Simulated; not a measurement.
# Pr2H6O6, a composed functional: a self-consistent calculation at fixed positions

Program: an electronic-structure code (development build), plane waves with its own PAW datasets. The cell is a known structure type with other elements put in, at an estimated volume. It was generated, and needn't be a real material.

## Input

Lengths are in Å, energies in eV and positions fractional. Keys for the starting density, mixing and convergence are left out.

```yaml
crystal:
  lattice:
    - [6.470847, 0.0, 0.0]
    - [-3.235423, 5.603922, 0.0]
    - [0.0, 0.0, 3.682186]
  atoms:
    - { symbol: Pr, position: [0.33333, 0.66667, 0.25] }
    - { symbol: Pr, position: [0.66666, 0.33333, 0.75] }
    - { symbol: H, position: [0.29, 0.15, 0.25] }
    - { symbol: H, position: [0.14, 0.29, 0.75] }
    - { symbol: H, position: [0.85, 0.14, 0.25] }
    - { symbol: H, position: [0.71, 0.85, 0.75] }
    - { symbol: H, position: [0.86, 0.71, 0.25] }
    - { symbol: H, position: [0.15, 0.86, 0.75] }
    - { symbol: O, position: [0.3947, 0.3109, 0.25] }
    - { symbol: O, position: [0.0838, 0.3947, 0.75] }
    - { symbol: O, position: [0.6891, 0.0838, 0.25] }
    - { symbol: O, position: [0.6053, 0.6891, 0.75] }
    - { symbol: O, position: [0.9162, 0.6053, 0.25] }
    - { symbol: O, position: [0.3109, 0.9162, 0.75] }
kpoints:
  mp_grid: { grid: [3, 3, 5], shift: [0.0, 0.0, 0.0] }
magnetization:
  spin_polarized: false
scf:
  occupations: { method: fermi_dirac }
  lower_state_search: "off"
hamiltonian:
  pseudopotentials: { kind: paw }
  xc:
    exchange: { pbe: { weight: 1.0, kappa: 0.453, mu: 0.1724 } }
    correlation: { pbe: { weight: 1.0, beta: 0.0611 } }
basis:
  ecutwfc: 420
```

## Result

- Free energy: -17234.5687 eV per cell, -1231.0406 eV per atom (its zero depends on the PAW datasets)
- Energy extrapolated to zero smearing: -17234.0616 eV per cell
- Valence electrons: 68
- k-points at the start of the run: 9
- Spin: not polarised

Electrons near each atom are the smooth valence density's integral over a sphere (radii in Å: Pr 1.40, H 0.66, O 0.95). The spheres may overlap, only waves up to 11 Å⁻¹ are summed, and the values aren't ionic charges.

| Atom | Electrons |
|---|---|
| Pr 1 | 10.38 |
| Pr 2 | 10.38 |
| H 3 | 1.20 |
| H 4 | 1.20 |
| H 5 | 1.20 |
| H 6 | 1.20 |
| H 7 | 1.20 |
| H 8 | 1.20 |
| O 9 | 5.89 |
| O 10 | 5.89 |
| O 11 | 5.89 |
| O 12 | 5.89 |
| O 13 | 5.89 |
| O 14 | 5.89 |

Long-wave Fourier components of the smooth valence density, as its integral over the cell times exp(-iG·r), in electrons:

| h k l | d, Å | Re | Im |
|---|---|---|---|
| 0 1 0 | 5.604 | -11.7 | 0.00 |
| 1 0 0 | 5.604 | -11.7 | 0.00 |
| 1 -1 0 | 5.604 | -11.7 | 0.00 |
| 1 1 0 | 3.235 | 0.80 | 0.00 |
| 2 -1 0 | 3.235 | 0.80 | 0.00 |
| 1 -2 0 | 3.235 | 0.80 | 0.00 |
| 0 1 1 | 3.077 | 1.90 | 0.00 |
| 0 1 -1 | 3.077 | -1.90 | 0.00 |
| 1 0 1 | 3.077 | -1.90 | 0.00 |
| 1 0 -1 | 3.077 | 1.90 | 0.00 |
| 1 -1 1 | 3.077 | 1.90 | 0.00 |
| 1 -1 -1 | 3.077 | -1.90 | 0.00 |
| 0 2 0 | 2.802 | -6.45 | 0.00 |
| 2 0 0 | 2.802 | -6.45 | 0.00 |

This state isn't known to be the ground state.
